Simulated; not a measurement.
# FeO3Dy, r2SCAN: a self-consistent calculation at fixed positions

Program: an electronic-structure code (development build), plane waves with its own PAW datasets. The cell is disordered. It was generated, and needn't be a real material.

## Input

Lengths are in Å, energies in eV and positions fractional. Keys for the starting density, mixing and convergence are left out.

```yaml
crystal:
  lattice:
    - [3.349895, 0.383046, -0.916136]
    - [-0.064689, 3.82236, -0.445694]
    - [0.260822, -0.724767, 4.123378]
  atoms:
    - { symbol: Fe, position: [0.45076, 0.552489, 0.846952] }
    - { symbol: O, position: [0.90988, 0.77034, 0.147591] }
    - { symbol: O, position: [0.6789, 0.37616, 0.337882] }
    - { symbol: O, position: [0.44231, 0.011305, 0.245988] }
    - { symbol: Dy, position: [0.94222, 0.028457, 0.714769] }
kpoints:
  mp_grid: { grid: [5, 5, 5], shift: [0.5, 0.5, 0.0] }
magnetization:
  spin_polarized: false
scf:
  occupations: { method: fermi_dirac }
  lower_state_search: standard
hamiltonian:
  pseudopotentials: { kind: paw }
  xc: r2scan
basis:
  ecutwfc: 500
```

## Result

- Free energy: -16797.9455 eV per cell, -3359.5891 eV per atom (its zero depends on the PAW datasets)
- Energy extrapolated to zero smearing: -16797.8337 eV per cell
- Valence electrons: 54
- k-points at the start of the run: 63
- Spin: not polarised

Electrons near each atom are the smooth valence density's integral over a sphere (radii in Å: Fe 1.40, O 0.95, Dy 1.40). The spheres may overlap, only waves up to 11 Å⁻¹ are summed, and the values aren't ionic charges.

| Atom | Electrons |
|---|---|
| Fe 1 | 16.05 |
| O 2 | 5.66 |
| O 3 | 5.55 |
| O 4 | 5.59 |
| Dy 5 | 18.21 |

Long-wave Fourier components of the smooth valence density, as its integral over the cell times exp(-iG·r), in electrons:

| h k l | d, Å | Re | Im |
|---|---|---|---|
| 0 0 1 | 3.945 | 4.68 | 11.9 |
| 0 1 0 | 3.680 | 4.17 | 2.67 |
| 1 0 0 | 3.403 | -1.12 | 6.22 |
| 0 1 -1 | 3.144 | -6.81 | 5.77 |
| 1 0 -1 | 2.862 | -7.61 | -8.41 |
| 1 1 -1 | 2.594 | 1.77 | -19.1 |
| 1 1 0 | 2.584 | 19.8 | 2.86 |
| 1 -1 0 | 2.421 | 14.9 | 3.44 |
| 0 1 1 | 2.390 | -6.21 | 6.41 |
| 1 0 1 | 2.363 | -2.98 | 0.72 |
| 1 -1 1 | 2.102 | -10.5 | 17.4 |
| 1 -1 -1 | 2.027 | 18.0 | -12.9 |
| 0 1 -2 | 1.972 | -8.07 | 14.1 |
| 0 0 2 | 1.972 | -15.6 | 4.08 |

This state isn't known to be the ground state.
